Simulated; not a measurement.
# Fe2K2S4, r2SCAN: a self-consistent calculation at fixed positions

Program: an electronic-structure code (development build), plane waves with its own PAW datasets. The cell matches entry 1008340 of the Crystallography Open Database, at 1.000 times its volume per atom.

## Input

Lengths are in Å, energies in eV and positions fractional. Keys for the starting density, mixing and convergence are left out.

```yaml
crystal:
  lattice:
    - [3.51406654, 5.60060605, 0.0]
    - [3.51406654, -5.60060605, 0.0]
    - [2.13124035, 0.0, -4.9486837]
  atoms:
    - { symbol: Fe, position: [0.999, 0.001, 0.75] }
    - { symbol: Fe, position: [0.001, 0.999, 0.25] }
    - { symbol: K, position: [0.35, 0.65, 0.75] }
    - { symbol: K, position: [0.65, 0.35, 0.25] }
    - { symbol: S, position: [0.313, 0.083, 0.878] }
    - { symbol: S, position: [0.917, 0.687, 0.622] }
    - { symbol: S, position: [0.687, 0.917, 0.122] }
    - { symbol: S, position: [0.083, 0.313, 0.378] }
kpoints:
  mp_grid: { grid: [3, 3, 4], shift: [0.0, 0.0, 0.5] }
magnetization:
  spin_polarized: true
scf:
  occupations: { method: fermi_dirac }
hamiltonian:
  pseudopotentials: { kind: paw }
  xc: r2scan
total_charge: 2
basis:
  ecutwfc: 500
```

## Result

- Free energy: -15697.0685 eV per cell, -1962.1336 eV per atom (its zero depends on the PAW datasets)
- Energy extrapolated to zero smearing: -15696.9788 eV per cell
- Valence electrons: 72
- k-points at the start of the run: 18 (the crystal's symmetry wasn't imposed)
- Spin: collinear
- Total spin moment of the cell: about 0.0 μB

Electrons near each atom are the smooth valence density's integral over a sphere (radii in Å: Fe 1.40, K 1.40, S 1.32). The spheres may overlap, only waves up to 11 Å⁻¹ are summed, and the values aren't ionic charges. The spin moments are the program's own, from other spheres that don't overlap.

| Atom | Electrons | Spin moment, μB |
|---|---|---|
| Fe 1 | 15.65 | 3.02 |
| Fe 2 | 15.65 | -3.02 |
| K 3 | 7.79 | 0.00 |
| K 4 | 7.79 | 0.00 |
| S 5 | 5.18 | -0.03 |
| S 6 | 5.18 | -0.03 |
| S 7 | 5.18 | 0.03 |
| S 8 | 5.18 | 0.03 |

Long-wave Fourier components of the smooth valence density, as its integral over the cell times exp(-iG·r), in electrons:

| h k l | d, Å | Re | Im |
|---|---|---|---|
| 1 -1 0 | 5.601 | 26.2 | 0.00 |
| 0 1 0 | 5.593 | 24.3 | 0.00 |
| 1 0 0 | 5.593 | 24.3 | 0.00 |
| 0 1 1 | 4.562 | -5.60 | 0.00 |
| 1 0 1 | 4.562 | 5.60 | 0.00 |
| 1 -1 1 | 3.708 | -2.10 | 0.00 |
| 1 -1 -1 | 3.708 | 2.10 | 0.00 |
| 1 -2 0 | 3.232 | 31.5 | 0.00 |
| 2 -1 0 | 3.232 | 31.5 | 0.00 |
| 1 1 0 | 3.228 | 25.2 | 0.00 |
| 0 1 -1 | 3.201 | 15.3 | 0.00 |
| 1 0 -1 | 3.201 | -15.3 | 0.00 |
| 1 -2 -1 | 2.991 | 1.10 | 0.00 |
| 2 -1 1 | 2.991 | -1.10 | 0.00 |

This state isn't known to be the ground state.
